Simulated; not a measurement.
# MoF3, PBEsol +U: a self-consistent calculation at fixed positions

Program: an electronic-structure code (development build), plane waves with its own PAW datasets. The cell is a known structure type with other elements put in, at an estimated volume. It was generated, and needn't be a real material.

## Input

Lengths are in Å, energies in eV and positions fractional. Keys for the starting density, mixing and convergence are left out.

```yaml
crystal:
  lattice:
    - [3.96752198, 0.0, 0.0]
    - [0.0, 3.96752198, 0.0]
    - [0.0, 0.0, 3.96752198]
  atoms:
    - { symbol: Mo, position: [0.0, 0.0, 0.0], spin: 3.0 }
    - { symbol: F, position: [0.5, 0.0, 0.0] }
    - { symbol: F, position: [0.0, 0.5, 0.0] }
    - { symbol: F, position: [0.0, 0.0, 0.5] }
kpoints:
  mp_grid: { grid: [5, 5, 5], shift: [0.0, 0.0, 0.0] }
magnetization:
  spin_polarized: true
scf:
  occupations: { method: fermi_dirac }
hamiltonian:
  pseudopotentials: { kind: paw }
  xc: pbesol
  hubbard:
    projectors: all-electron-ortho-atomic
    sites: [{ species: Mo, l: d, u_eff: 3.98 }]
basis:
  ecutwfc: 420
```

## Result

- Free energy: -7296.4619 eV per cell, -1824.1155 eV per atom (its zero depends on the PAW datasets)
- Energy extrapolated to zero smearing: -7296.4619 eV per cell
- Valence electrons: 35
- k-points at the start of the run: 10
- Spin: collinear
- Total spin moment of the cell: about 3.0 μB

Electrons near each atom are the smooth valence density's integral over a sphere (radii in Å: Mo 1.40, F 0.96). The spheres may overlap, only waves up to 11 Å⁻¹ are summed, and the values aren't ionic charges. The spin moments are the program's own, from other spheres that don't overlap.

| Atom | Electrons | Spin moment, μB |
|---|---|---|
| Mo 1 | 13.08 | 1.61 |
| F 2 | 6.81 | 0.07 |
| F 3 | 6.81 | 0.07 |
| F 4 | 6.81 | 0.07 |

Eigenvalues of the Hubbard occupation matrices (spin up; spin down):

- Mo 1 4d: 0.23 0.23 0.98 0.98 0.98; 0.10 0.10 0.10 0.21 0.21

Long-wave Fourier components of the smooth valence density, as the integral over the cell of the density times exp(-iG·r), in electrons:

| h k l | d, Å | Re | Im |
|---|---|---|---|
| 0 0 1 | 3.967 | 15.6 | 0.00 |
| 0 1 0 | 3.967 | 15.6 | 0.00 |
| 1 0 0 | 3.967 | 15.6 | 0.00 |
| 0 1 1 | 2.805 | 1.83 | 0.00 |
| 0 1 -1 | 2.805 | 1.83 | 0.00 |
| 1 0 1 | 2.805 | 1.83 | 0.00 |
| 1 0 -1 | 2.805 | 1.83 | 0.00 |
| 1 1 0 | 2.805 | 1.83 | 0.00 |
| 1 -1 0 | 2.805 | 1.83 | 0.00 |
| 1 1 1 | 2.291 | -8.08 | 0.00 |
| 1 1 -1 | 2.291 | -8.08 | 0.00 |
| 1 -1 1 | 2.291 | -8.08 | 0.00 |
| 1 -1 -1 | 2.291 | -8.08 | 0.00 |
| 0 0 2 | 1.984 | 16.2 | 0.00 |

This state isn't known to be the ground state.
